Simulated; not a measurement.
# W2Mg2, r2SCAN: a self-consistent calculation at fixed positions

Program: an electronic-structure code (development build), plane waves with its own PAW datasets. The cell is strained, with displaced atoms. It was generated, and needn't be a real material.

## Input

Lengths are in Å, energies in eV and positions fractional. Keys for the starting density, mixing and convergence are left out.

```yaml
crystal:
  lattice:
    - [4.704146, -0.021014, 0.003079]
    - [-0.025415, 5.642161, 0.01302]
    - [0.031723, 0.01119, 4.900563]
  atoms:
    - { symbol: W, position: [0.016433, 0.189136, 0.233324] }
    - { symbol: W, position: [0.000976, 0.825803, 0.732367] }
    - { symbol: Mg, position: [0.491139, 0.666497, 0.266597] }
    - { symbol: Mg, position: [0.502098, 0.322912, 0.751742] }
kpoints:
  mp_grid: { grid: [4, 3, 4], shift: [0.5, 0.0, 0.0] }
magnetization:
  spin_polarized: false
scf:
  occupations: { method: methfessel_paxton, width: 0.1682 }
  lower_state_search: "off"
hamiltonian:
  pseudopotentials: { kind: paw }
  xc: r2scan
basis:
  ecutwfc: 500
```

## Result

- Free energy: -24636.5296 eV per cell, -6159.1324 eV per atom (its zero depends on the PAW datasets)
- Energy extrapolated to zero smearing: -24636.5323 eV per cell
- Valence electrons: 48
- k-points at the start of the run: 24
- Spin: not polarised

Electrons near each atom are the smooth valence density's integral over a sphere (radii in Å: W 1.40, Mg 1.40). The spheres may overlap, only waves up to 11 Å⁻¹ are summed, and the values aren't ionic charges.

| Atom | Electrons |
|---|---|
| W 1 | 11.73 |
| W 2 | 11.72 |
| Mg 3 | 8.63 |
| Mg 4 | 8.62 |

Long-wave Fourier components of the smooth valence density, as its integral over the cell times exp(-iG·r), in electrons:

| h k l | d, Å | Re | Im |
|---|---|---|---|
| 0 1 0 | 5.642 | 1.35 | -0.73 |
| 0 0 1 | 4.901 | -0.86 | 0.04 |
| 1 0 0 | 4.704 | 4.29 | -1.52 |
| 0 1 1 | 3.708 | -2.17 | -1.34 |
| 0 1 -1 | 3.691 | 2.66 | -3.69 |
| 1 -1 0 | 3.629 | 14.8 | -0.14 |
| 1 1 0 | 3.597 | 14.1 | -0.24 |
| 1 0 1 | 3.406 | -0.67 | -0.06 |
| 1 0 -1 | 3.381 | 1.93 | -0.02 |
| 1 -1 1 | 2.920 | 24.2 | 0.36 |
| 1 -1 -1 | 2.913 | -24.8 | 0.83 |
| 1 1 1 | 2.911 | -25.0 | -0.03 |
| 1 1 -1 | 2.888 | 23.8 | -1.32 |
| 0 2 0 | 2.821 | -16.0 | 0.30 |

This state isn't known to be the ground state.
